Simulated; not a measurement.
# Cu4Rb4O4, PBE +U: a self-consistent calculation at fixed positions

Program: an electronic-structure code (development build), plane waves with its own PAW datasets. The cell matches entry 1536955 of the Crystallography Open Database, at 1.016 times its volume per atom.

## Input

Lengths are in Å, energies in eV and positions fractional. Keys for the starting density, mixing and convergence are left out.

```yaml
crystal:
  lattice:
    - [-4.79536419, 4.79536419, 2.92114628]
    - [4.79536419, -4.79536419, 2.92114628]
    - [4.79536419, 4.79536419, -2.92114628]
  atoms:
    - { symbol: Cu, position: [0.1354, 0.1354, 0.2708] }
    - { symbol: Cu, position: [0.1354, 0.8646, 0.0] }
    - { symbol: Cu, position: [0.8646, 0.8646, 0.7292] }
    - { symbol: Cu, position: [0.8646, 0.1354, 0.0] }
    - { symbol: Rb, position: [0.1923, 0.5, 0.6923] }
    - { symbol: Rb, position: [0.5, 0.8077, 0.3077] }
    - { symbol: Rb, position: [0.8077, 0.5, 0.3077] }
    - { symbol: Rb, position: [0.5, 0.1923, 0.6923] }
    - { symbol: O, position: [0.0, 0.2697, 0.2697] }
    - { symbol: O, position: [0.2697, 0.0, 0.2697] }
    - { symbol: O, position: [0.0, 0.7303, 0.7303] }
    - { symbol: O, position: [0.7303, 0.0, 0.7303] }
kpoints:
  mp_grid: { grid: [4, 4, 3], shift: [0.5, 0.5, 0.5] }
magnetization:
  spin_polarized: true
scf:
  occupations: { method: fermi_dirac }
hamiltonian:
  pseudopotentials: { kind: paw }
  xc: pbe
  hubbard:
    projectors: all-electron-ortho-atomic
    sites: [{ species: Cu, l: d, u: 6.34, j: 0.72 }]
basis:
  ecutwfc: 420
```

## Result

- Free energy: -41838.2215 eV per cell, -3486.5185 eV per atom (its zero depends on the PAW datasets)
- Energy extrapolated to zero smearing: -41838.2215 eV per cell
- Valence electrons: 136
- k-points at the start of the run: 16
- Spin: collinear, with every site's spin moment under 0.01 μB

Electrons near each atom are the smooth valence density's integral over a sphere (radii in Å: Cu 1.40, Rb 1.40, O 0.95). The spheres may overlap, only waves up to 11 Å⁻¹ are summed, and the values aren't ionic charges.

| Atom | Electrons |
|---|---|
| Cu 1 | 19.17 |
| Cu 2 | 19.17 |
| Cu 3 | 19.17 |
| Cu 4 | 19.17 |
| Rb 5 | 7.47 |
| Rb 6 | 7.47 |
| Rb 7 | 7.47 |
| Rb 8 | 7.47 |
| O 9 | 5.64 |
| O 10 | 5.64 |
| O 11 | 5.64 |
| O 12 | 5.64 |

Long-wave Fourier components of the smooth valence density, as the integral over the cell of the density times exp(-iG·r), in electrons:

| h k l | d, Å | Re | Im |
|---|---|---|---|
| 0 0 1 | 6.782 | 17.6 | 0.00 |
| 1 -1 0 | 6.782 | 17.6 | 0.00 |
| 0 1 0 | 4.989 | 46.5 | 0.00 |
| 0 1 -1 | 4.989 | 46.5 | 0.00 |
| 1 0 0 | 4.989 | 46.5 | 0.00 |
| 1 0 -1 | 4.989 | 46.5 | 0.00 |
| 1 -1 1 | 4.795 | -5.37 | 0.00 |
| 1 -1 -1 | 4.795 | -5.37 | 0.00 |
| 0 1 1 | 3.457 | -5.18 | 0.00 |
| 0 1 -2 | 3.457 | -5.18 | 0.00 |
| 1 0 1 | 3.457 | -5.18 | 0.00 |
| 1 0 -2 | 3.457 | -5.18 | 0.00 |
| 1 -2 0 | 3.457 | -5.18 | 0.00 |
| 1 -2 1 | 3.457 | -5.18 | 0.00 |

This state isn't known to be the ground state.
